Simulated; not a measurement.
# O4Li4V4, PBE +U: a self-consistent calculation at fixed positions

Program: an electronic-structure code (development build), plane waves with its own PAW datasets. The cell is a known structure type with other elements put in, at an estimated volume. It was generated, and needn't be a real material.

## Input

Lengths are in Å, energies in eV and positions fractional. Keys for the starting density, mixing and convergence are left out.

```yaml
crystal:
  lattice:
    - [0.0, 0.0, 4.24922498]
    - [4.03539913, -4.03539913, 2.124612]
    - [4.03539913, 4.03539913, -2.124612]
  atoms:
    - { symbol: O, position: [0.75, 0.18, 0.18], spin: 0.0 }
    - { symbol: O, position: [0.07, 0.18, 0.82], spin: 0.0 }
    - { symbol: O, position: [0.75, 0.82, 0.82], spin: 0.0 }
    - { symbol: O, position: [0.43, 0.82, 0.18], spin: 0.0 }
    - { symbol: Li, position: [0.25, 0.18, 0.18], spin: 0.0 }
    - { symbol: Li, position: [0.57, 0.18, 0.82], spin: 0.0 }
    - { symbol: Li, position: [0.25, 0.82, 0.82], spin: 0.0 }
    - { symbol: Li, position: [0.93, 0.82, 0.18], spin: 0.0 }
    - { symbol: V, position: [0.897, 0.203, 0.497], spin: 2.0 }
    - { symbol: V, position: [0.9, 0.497, 0.797], spin: 2.0 }
    - { symbol: V, position: [0.603, 0.797, 0.503], spin: 2.0 }
    - { symbol: V, position: [0.6, 0.503, 0.203], spin: 2.0 }
kpoints:
  mp_grid: { grid: [5, 3, 3], shift: [0.5, 0.0, 0.0] }
magnetization:
  spin_polarized: true
scf:
  occupations: { method: fermi_dirac }
hamiltonian:
  pseudopotentials: { kind: paw }
  xc: pbe
  hubbard:
    projectors: all-electron-ortho-atomic
    sites: [{ species: V, l: d, u_eff: 1.18 }]
basis:
  ecutwfc: 420
```

## Result

- Free energy: -14737.1411 eV per cell, -1228.0951 eV per atom (its zero depends on the PAW datasets)
- Energy extrapolated to zero smearing: -14737.0686 eV per cell
- Valence electrons: 88
- k-points at the start of the run: 23 (the crystal's symmetry wasn't imposed)
- Spin: collinear
- Total spin moment of the cell: about 0.0 μB

Electrons near each atom are the smooth valence density's integral over a sphere (radii in Å: O 0.95, Li 1.40, V 1.40). The spheres may overlap, only waves up to 11 Å⁻¹ are summed, and the values aren't ionic charges. The spin moments are the program's own, from other spheres that don't overlap.

| Atom | Electrons | Spin moment, μB |
|---|---|---|
| O 1 | 5.82 | 0.00 |
| O 2 | 5.82 | -0.05 |
| O 3 | 5.82 | 0.00 |
| O 4 | 5.82 | 0.05 |
| Li 5 | 3.30 | 0.00 |
| Li 6 | 3.30 | 0.00 |
| Li 7 | 3.30 | 0.00 |
| Li 8 | 3.30 | 0.00 |
| V 9 | 13.04 | 1.30 |
| V 10 | 13.04 | 1.31 |
| V 11 | 13.04 | -1.30 |
| V 12 | 13.04 | -1.31 |

Long-wave Fourier components of the smooth valence density, as its integral over the cell times exp(-iG·r), in electrons:

| h k l | d, Å | Re | Im |
|---|---|---|---|
| 0 0 1 | 5.707 | -2.31 | 0.00 |
| 0 1 0 | 5.707 | -2.31 | 0.00 |
| 0 1 1 | 4.035 | -6.17 | 0.00 |
| 0 1 -1 | 4.035 | -6.13 | 0.00 |
| 1 0 0 | 3.760 | 0.00 | 26.0 |
| 1 0 -1 | 3.760 | 0.00 | -26.1 |
| 1 1 0 | 3.760 | 0.00 | -26.1 |
| 1 1 -1 | 3.760 | 0.00 | 26.0 |
| 0 0 2 | 2.853 | -12.5 | 0.00 |
| 0 2 0 | 2.853 | -12.5 | 0.00 |
| 1 0 1 | 2.751 | 0.00 | 10.2 |
| 1 -1 0 | 2.751 | 0.00 | 10.8 |
| 1 1 1 | 2.751 | 0.00 | -10.8 |
| 1 -1 -1 | 2.751 | 0.00 | -10.2 |

This state isn't known to be the ground state.
